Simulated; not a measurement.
# ScZn12, a composed functional: a self-consistent calculation at fixed positions

Program: an electronic-structure code (development build), plane waves with its own PAW datasets. The cell is a known structure type with other elements put in, at an estimated volume. It was generated, and needn't be a real material.

## Input

Lengths are in Å, energies in eV and positions fractional. Keys for the starting density, mixing and convergence are left out.

```yaml
crystal:
  lattice:
    - [0.0, 4.691786, 4.691786]
    - [4.691786, 0.0, 4.691786]
    - [4.691786, 4.691786, 0.0]
  atoms:
    - { symbol: Sc, position: [0.0, 0.0, 0.0] }
    - { symbol: Zn, position: [0.837, 0.5, 0.5] }
    - { symbol: Zn, position: [0.837, 0.5, 0.163] }
    - { symbol: Zn, position: [0.5, 0.837, 0.163] }
    - { symbol: Zn, position: [0.5, 0.837, 0.5] }
    - { symbol: Zn, position: [0.163, 0.5, 0.5] }
    - { symbol: Zn, position: [0.5, 0.163, 0.5] }
    - { symbol: Zn, position: [0.5, 0.163, 0.837] }
    - { symbol: Zn, position: [0.163, 0.5, 0.837] }
    - { symbol: Zn, position: [0.163, 0.837, 0.5] }
    - { symbol: Zn, position: [0.5, 0.5, 0.837] }
    - { symbol: Zn, position: [0.5, 0.5, 0.163] }
    - { symbol: Zn, position: [0.837, 0.163, 0.5] }
kpoints:
  mp_grid: { grid: [4, 4, 4], shift: [0.0, 0.0, 0.0] }
magnetization:
  spin_polarized: false
scf:
  occupations: { method: fermi_dirac }
  lower_state_search: "off"
hamiltonian:
  pseudopotentials: { kind: paw }
  xc: { exchange: pbe, correlation: lyp }
basis:
  ecutwfc: 420
```

## Result

- Free energy: -41956.6149 eV per cell, -3227.4319 eV per atom (its zero depends on the PAW datasets)
- Energy extrapolated to zero smearing: -41956.5211 eV per cell
- Valence electrons: 155
- k-points at the start of the run: 8
- Spin: not polarised

Electrons near each atom are the smooth valence density's integral over a sphere (radii in Å: Sc 1.40, Zn 1.40). The spheres may overlap, only waves up to 11 Å⁻¹ are summed, and the values aren't ionic charges.

| Atom | Electrons |
|---|---|
| Sc 1 | 9.12 |
| Zn 2 | 12.04 |
| Zn 3 | 12.04 |
| Zn 4 | 12.04 |
| Zn 5 | 12.04 |
| Zn 6 | 12.04 |
| Zn 7 | 12.04 |
| Zn 8 | 12.04 |
| Zn 9 | 12.04 |
| Zn 10 | 12.04 |
| Zn 11 | 12.04 |
| Zn 12 | 12.04 |
| Zn 13 | 12.04 |

Long-wave Fourier components of the smooth valence density, as its integral over the cell times exp(-iG·r), in electrons:

| h k l | d, Å | Re | Im |
|---|---|---|---|
| 0 0 1 | 5.418 | -21.6 | 0.00 |
| 0 1 0 | 5.418 | -21.6 | 0.00 |
| 1 0 0 | 5.418 | -21.6 | 0.00 |
| 1 1 1 | 5.418 | -21.6 | 0.00 |
| 0 1 1 | 4.692 | 6.62 | 0.00 |
| 1 0 1 | 4.692 | 6.62 | 0.00 |
| 1 1 0 | 4.692 | 6.62 | 0.00 |
| 0 1 -1 | 3.318 | -20.5 | 0.00 |
| 1 0 -1 | 3.318 | -20.5 | 0.00 |
| 1 1 2 | 3.318 | -20.5 | 0.00 |
| 1 2 1 | 3.318 | -20.5 | 0.00 |
| 1 -1 0 | 3.318 | -20.5 | 0.00 |
| 2 1 1 | 3.318 | -20.5 | 0.00 |
| 0 1 2 | 2.829 | 30.0 | 0.00 |

This state isn't known to be the ground state.
